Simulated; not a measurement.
# O6La2Sr, PBE: a self-consistent calculation at fixed positions

Program: an electronic-structure code (development build), plane waves with its own PAW datasets. The cell is a crystal's, with a point defect. It was generated, and needn't be a real material.

## Input

Lengths are in Å, energies in eV and positions fractional. Keys for the starting density, mixing and convergence are left out.

```yaml
crystal:
  lattice:
    - [5.825094, 0.04561, -0.021321]
    - [2.90987, 5.102779, 0.083798]
    - [2.865768, 1.788424, 4.819014]
  atoms:
    - { symbol: O, position: [0.674, 0.738006, 0.292669] }
    - { symbol: O, position: [0.264304, 0.711041, 0.746277] }
    - { symbol: O, position: [0.726897, 0.292954, 0.69801] }
    - { symbol: O, position: [0.284011, 0.281233, 0.694416] }
    - { symbol: O, position: [0.246694, 0.731261, 0.301818] }
    - { symbol: O, position: [0.722039, 0.271856, 0.295069] }
    - { symbol: La, position: [0.252478, 0.278674, 0.24971] }
    - { symbol: La, position: [0.722738, 0.749075, 0.789131] }
    - { symbol: Sr, position: [0.048836, 0.970394, 0.970862] }
kpoints:
  mp_grid: { grid: [4, 4, 4], shift: [0.0, 0.0, 0.0] }
magnetization:
  spin_polarized: false
scf:
  occupations: { method: fermi_dirac }
  lower_state_search: "off"
hamiltonian:
  pseudopotentials: { kind: paw }
  xc: pbe
basis:
  ecutwfc: 420
```

## Result

- Free energy: -19445.6693 eV per cell, -2160.6299 eV per atom (its zero depends on the PAW datasets)
- Energy extrapolated to zero smearing: -19445.4863 eV per cell
- Valence electrons: 68
- k-points at the start of the run: 36
- Spin: not polarised

Electrons near each atom are the smooth valence density's integral over a sphere (radii in Å: O 0.95, La 1.40, Sr 1.40). The spheres may overlap, only waves up to 11 Å⁻¹ are summed, and the values aren't ionic charges.

| Atom | Electrons |
|---|---|
| O 1 | 5.36 |
| O 2 | 5.51 |
| O 3 | 5.37 |
| O 4 | 5.43 |
| O 5 | 5.43 |
| O 6 | 5.37 |
| La 7 | 7.99 |
| La 8 | 7.97 |
| Sr 9 | 8.63 |

Long-wave Fourier components of the smooth valence density, as its integral over the cell times exp(-iG·r), in electrons:

| h k l | d, Å | Re | Im |
|---|---|---|---|
| 0 0 1 | 4.796 | 0.23 | 1.16 |
| 1 0 0 | 4.796 | -0.29 | -2.88 |
| 1 1 1 | 4.789 | 1.71 | 0.18 |
| 0 1 0 | 4.738 | 0.05 | 1.55 |
| 0 1 1 | 4.216 | 4.90 | 4.68 |
| 1 1 0 | 4.134 | 6.02 | -0.22 |
| 1 0 1 | 4.072 | 5.44 | -0.16 |
| 1 0 -1 | 2.967 | 4.61 | -2.03 |
| 1 1 2 | 2.941 | 4.64 | 1.79 |
| 1 2 1 | 2.937 | 4.09 | -1.77 |
| 1 -1 0 | 2.917 | 3.21 | -0.46 |
| 2 1 1 | 2.912 | 4.80 | -4.02 |
| 0 1 -1 | 2.889 | 4.89 | 3.26 |
| 0 1 2 | 2.541 | -1.02 | 1.68 |

This state isn't known to be the ground state.
